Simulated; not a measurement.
# Ag3PtI, a composed functional: a self-consistent calculation at fixed positions

Program: an electronic-structure code (development build), plane waves with its own PAW datasets. The cell is a known structure type with other elements put in, then strained and with its atoms displaced. It was generated, and needn't be a real material.

## Input

Lengths are in Å, energies in eV and positions fractional. Keys for the starting density, mixing and convergence are left out.

```yaml
crystal:
  lattice:
    - [4.909863, -0.09218, -0.012894]
    - [-0.09218, 4.827182, -0.035862]
    - [-0.012894, -0.035862, 4.859652]
  atoms:
    - { symbol: Ag, position: [0.488379, 0.518089, 0.014348] }
    - { symbol: Ag, position: [0.043305, 0.449448, 0.527867] }
    - { symbol: Ag, position: [0.503825, 0.008854, 0.535152] }
    - { symbol: Pt, position: [0.494716, 0.471293, 0.554514] }
    - { symbol: I, position: [0.99974, 0.966855, 0.951049] }
kpoints:
  mp_grid: { grid: [4, 4, 4], shift: [0.5, 0.0, 0.5] }
magnetization:
  spin_polarized: false
scf:
  occupations: { method: fermi_dirac }
  lower_state_search: "off"
hamiltonian:
  pseudopotentials: { kind: paw }
  xc: { exchange: r2scan, correlation: pbesol }
basis:
  ecutwfc: 500
```

## Result

- Free energy: -42920.8175 eV per cell, -8584.1635 eV per atom (its zero depends on the PAW datasets)
- Energy extrapolated to zero smearing: -42920.8055 eV per cell
- Valence electrons: 92
- k-points at the start of the run: 32
- Spin: not polarised

Electrons near each atom are the smooth valence density's integral over a sphere (radii in Å: Ag 1.40, Pt 1.40, I 1.40). The spheres may overlap, only waves up to 11 Å⁻¹ are summed, and the values aren't ionic charges.

| Atom | Electrons |
|---|---|
| Ag 1 | 18.28 |
| Ag 2 | 18.30 |
| Ag 3 | 18.31 |
| Pt 4 | 17.83 |
| I 5 | 15.02 |

Long-wave Fourier components of the smooth valence density, as its integral over the cell times exp(-iG·r), in electrons:

| h k l | d, Å | Re | Im |
|---|---|---|---|
| 1 0 0 | 4.907 | -17.8 | -5.58 |
| 0 0 1 | 4.859 | -16.4 | 13.9 |
| 0 1 0 | 4.824 | -16.3 | -3.91 |
| 1 -1 0 | 3.507 | 11.7 | 5.75 |
| 1 0 -1 | 3.463 | 8.37 | 2.94 |
| 0 1 -1 | 3.449 | 6.59 | 9.62 |
| 1 0 1 | 3.443 | 9.57 | 2.57 |
| 0 1 1 | 3.398 | 8.65 | 12.0 |
| 1 1 0 | 3.377 | 9.07 | 4.82 |
| 1 -1 1 | 2.853 | 33.2 | -3.67 |
| 1 -1 -1 | 2.835 | 32.6 | -5.28 |
| 1 1 -1 | 2.792 | 36.2 | -1.46 |
| 1 1 1 | 2.754 | 32.9 | -0.71 |
| 2 0 0 | 2.454 | 47.4 | -3.90 |

This state isn't known to be the ground state.
